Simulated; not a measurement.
# Ca2H2Cl2, LDA: a self-consistent calculation at fixed positions

Program: an electronic-structure code (development build), plane waves with its own PAW datasets. The cell is a known structure type with other elements put in, at an estimated volume, with no exact symmetry. It was generated, and needn't be a real material.

## Input

Lengths are in Å, energies in eV and positions fractional. Keys for the starting density, mixing and convergence are left out.

```yaml
crystal:
  lattice:
    - [3.87674139, 0.00114789, -0.01981722]
    - [0.00114789, 3.8257558, -0.01366179]
    - [-0.03530633, -0.02433946, 6.89309803]
  atoms:
    - { symbol: Ca, position: [0.007146, 0.575625, 0.163151] }
    - { symbol: Ca, position: [0.512411, 0.075669, 0.855215] }
    - { symbol: H, position: [0.013939, 0.048545, 0.044984] }
    - { symbol: H, position: [0.520444, 0.512078, 0.042198] }
    - { symbol: Cl, position: [0.029603, 0.568283, 0.6858] }
    - { symbol: Cl, position: [0.483628, 0.941078, 0.344659] }
kpoints:
  mp_grid: { grid: [5, 5, 3], shift: [0.5, 0.5, 0.0] }
magnetization:
  spin_polarized: false
scf:
  occupations: { method: fermi_dirac }
  lower_state_search: "off"
hamiltonian:
  pseudopotentials: { kind: paw }
  xc: lda
basis:
  ecutwfc: 420
```

## Result

- Free energy: -5673.3364 eV per cell, -945.5561 eV per atom (its zero depends on the PAW datasets)
- Energy extrapolated to zero smearing: -5673.3364 eV per cell
- Valence electrons: 36
- k-points at the start of the run: 38
- Spin: not polarised

Electrons near each atom are the smooth valence density's integral over a sphere (radii in Å: Ca 1.40, H 0.66, Cl 1.28). The spheres may overlap, only waves up to 11 Å⁻¹ are summed, and the values aren't ionic charges.

| Atom | Electrons |
|---|---|
| Ca 1 | 8.63 |
| Ca 2 | 8.45 |
| H 3 | 0.69 |
| H 4 | 0.69 |
| Cl 5 | 6.18 |
| Cl 6 | 6.21 |

Long-wave Fourier components of the smooth valence density, as its integral over the cell times exp(-iG·r), in electrons:

| h k l | d, Å | Re | Im |
|---|---|---|---|
| 0 0 1 | 6.893 | 5.78 | -0.59 |
| 1 0 0 | 3.877 | -0.04 | -1.10 |
| 0 1 0 | 3.826 | 0.05 | 3.44 |
| 0 0 2 | 3.446 | -7.32 | 0.49 |
| 1 0 -1 | 3.394 | 0.42 | 3.69 |
| 1 0 1 | 3.364 | -0.09 | -2.25 |
| 0 1 -1 | 3.355 | -4.48 | -4.30 |
| 0 1 1 | 3.335 | 3.99 | 0.42 |
| 1 1 0 | 2.724 | -12.5 | 5.19 |
| 1 -1 0 | 2.722 | -13.8 | -3.94 |
| 1 0 -2 | 2.589 | -1.28 | 14.2 |
| 0 1 -2 | 2.570 | -2.29 | -14.0 |
| 1 0 2 | 2.563 | -2.55 | -12.9 |
| 0 1 2 | 2.552 | 5.55 | 10.2 |

This state isn't known to be the ground state.
